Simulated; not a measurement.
# NaRhRb2F6, a composed functional: a self-consistent calculation at fixed positions

Program: an electronic-structure code (development build), plane waves with its own PAW datasets. The cell is strained, with displaced atoms. It was generated, and needn't be a real material.

## Input

Lengths are in Å, energies in eV and positions fractional. Keys for the starting density, mixing and convergence are left out.

```yaml
crystal:
  lattice:
    - [0.00577, 4.239186, 4.269268]
    - [4.264017, -0.017659, 4.292698]
    - [4.286406, 4.285005, -0.040049]
  atoms:
    - { symbol: Na, position: [0.478324, 0.480824, 0.539542] }
    - { symbol: Rh, position: [0.950235, 0.988165, 0.049073] }
    - { symbol: Rb, position: [0.258229, 0.282885, 0.216366] }
    - { symbol: Rb, position: [0.724433, 0.76425, 0.770528] }
    - { symbol: F, position: [0.742527, 0.247711, 0.212844] }
    - { symbol: F, position: [0.21469, 0.772077, 0.251217] }
    - { symbol: F, position: [0.230137, 0.755138, 0.770786] }
    - { symbol: F, position: [0.757136, 0.232571, 0.782163] }
    - { symbol: F, position: [0.25856, 0.249838, 0.717857] }
    - { symbol: F, position: [0.768032, 0.757214, 0.213273] }
kpoints:
  mp_grid: { grid: [4, 4, 4], shift: [0.0, 0.0, 0.5] }
magnetization:
  spin_polarized: false
scf:
  occupations: { method: fermi_dirac, width: 0.0352 }
  lower_state_search: "off"
hamiltonian:
  pseudopotentials: { kind: paw }
  xc: { exchange: r2scan, correlation: pbe }
basis:
  ecutwfc: 500
```

## Result

- Free energy: -19324.6008 eV per cell, -1932.4601 eV per atom (its zero depends on the PAW datasets)
- Energy extrapolated to zero smearing: -19324.6008 eV per cell
- Valence electrons: 86
- k-points at the start of the run: 32
- Spin: not polarised

Electrons near each atom are the smooth valence density's integral over a sphere (radii in Å: Na 1.40, Rh 1.40, Rb 1.40, F 0.96). The spheres may overlap, only waves up to 11 Å⁻¹ are summed, and the values aren't ionic charges.

| Atom | Electrons |
|---|---|
| Na 1 | 8.62 |
| Rh 2 | 16.80 |
| Rb 3 | 7.48 |
| Rb 4 | 7.47 |
| F 5 | 6.82 |
| F 6 | 6.74 |
| F 7 | 6.73 |
| F 8 | 6.76 |
| F 9 | 6.73 |
| F 10 | 6.83 |

Long-wave Fourier components of the smooth valence density, as its integral over the cell times exp(-iG·r), in electrons:

| h k l | d, Å | Re | Im |
|---|---|---|---|
| 0 0 1 | 4.985 | 11.6 | -1.94 |
| 0 1 0 | 4.951 | 7.55 | 0.13 |
| 1 1 1 | 4.924 | 9.97 | 1.26 |
| 1 0 0 | 4.915 | 6.67 | 3.03 |
| 1 1 0 | 4.301 | 20.4 | 11.2 |
| 0 1 1 | 4.272 | 21.0 | -2.31 |
| 1 0 1 | 4.271 | 21.4 | 1.70 |
| 0 1 -1 | 3.053 | 13.6 | 5.90 |
| 1 0 -1 | 3.037 | 12.3 | 13.9 |
| 1 1 2 | 3.030 | 14.6 | -0.91 |
| 1 2 1 | 3.025 | 14.6 | -1.97 |
| 1 -1 0 | 3.010 | 14.5 | 1.44 |
| 2 1 1 | 3.008 | 13.6 | 6.45 |
| 1 1 -1 | 2.605 | 1.64 | 3.66 |

This state isn't known to be the ground state.
